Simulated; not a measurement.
# O5Li5Bi, a composed functional: a self-consistent calculation at fixed positions

Program: an electronic-structure code (development build), plane waves with its own PAW datasets. The cell is a known structure type with other elements put in, at an estimated volume, with no exact symmetry. It was generated, and needn't be a real material.

## Input

Lengths are in Å, energies in eV and positions fractional. Keys for the starting density, mixing and convergence are left out.

```yaml
crystal:
  lattice:
    - [0.0032852, 4.20702457, 0.0177687]
    - [5.07300137, -2.09956666, -0.03165633]
    - [2.04459909, -0.02242141, -5.6171504]
  atoms:
    - { symbol: O, position: [0.513777, 0.963781, 0.900592] }
    - { symbol: O, position: [0.85766, 0.697575, 0.272009] }
    - { symbol: Li, position: [0.339168, 0.605517, 0.376318] }
    - { symbol: Bi, position: [0.964983, 0.008776, 0.018737] }
    - { symbol: Li, position: [0.711099, 0.442306, 0.666844] }
    - { symbol: O, position: [0.113784, 0.263387, 0.670494] }
    - { symbol: Li, position: [0.972376, 0.932917, 0.447651] }
    - { symbol: Li, position: [0.59072, 0.30048, 0.166941] }
    - { symbol: O, position: [0.903781, 0.677682, 0.805243] }
    - { symbol: O, position: [0.12798, 0.303421, 0.176613] }
    - { symbol: Li, position: [0.346728, 0.566465, 0.869228] }
kpoints:
  mp_grid: { grid: [5, 4, 3], shift: [0.5, 0.0, 0.5] }
magnetization:
  spin_polarized: false
scf:
  occupations: { method: fermi_dirac, width: 0.072 }
  lower_state_search: "off"
hamiltonian:
  pseudopotentials: { kind: paw }
  xc:
    exchange: { pbe: { weight: 1.0, kappa: 1.277, mu: 0.2414 } }
    correlation: { pbe: { weight: 1.0, beta: 0.0611 } }
basis:
  ecutwfc: 420
```

## Result

- Free energy: -16335.7971 eV per cell, -1485.0725 eV per atom (its zero depends on the PAW datasets)
- Energy extrapolated to zero smearing: -16335.7970 eV per cell
- Valence electrons: 60
- k-points at the start of the run: 31
- Spin: not polarised

Electrons near each atom are the smooth valence density's integral over a sphere (radii in Å: O 0.95, Li 1.40, Bi 1.40). The spheres may overlap, only waves up to 11 Å⁻¹ are summed, and the values aren't ionic charges.

| Atom | Electrons |
|---|---|
| O 1 | 5.66 |
| O 2 | 5.89 |
| Li 3 | 2.94 |
| Bi 4 | 13.76 |
| Li 5 | 3.75 |
| O 6 | 5.65 |
| Li 7 | 3.61 |
| Li 8 | 2.97 |
| O 9 | 5.63 |
| O 10 | 5.72 |
| Li 11 | 3.46 |

Long-wave Fourier components of the smooth valence density, as the integral over the cell of the density times exp(-iG·r), in electrons:

| h k l | d, Å | Re | Im |
|---|---|---|---|
| 0 0 1 | 5.608 | 15.1 | 1.18 |
| 0 1 0 | 4.761 | 5.01 | 0.42 |
| 0 1 1 | 4.473 | 11.5 | 0.20 |
| 1 0 0 | 3.854 | 17.0 | 2.46 |
| 1 -1 0 | 3.842 | 14.9 | 2.95 |
| 1 -1 -1 | 3.413 | 2.20 | 8.15 |
| 1 0 1 | 3.393 | 2.74 | -0.72 |
| 0 1 -1 | 3.133 | 10.2 | -0.49 |
| 1 0 -1 | 2.997 | 1.95 | 4.16 |
| 1 -1 1 | 2.972 | 2.01 | -2.04 |
| 0 1 2 | 2.893 | -1.01 | 1.38 |
| 0 0 2 | 2.804 | -4.66 | 0.66 |
| 1 -2 -1 | 2.594 | 6.73 | 7.49 |
| 1 1 1 | 2.593 | 4.06 | -0.66 |

This state isn't known to be the ground state.
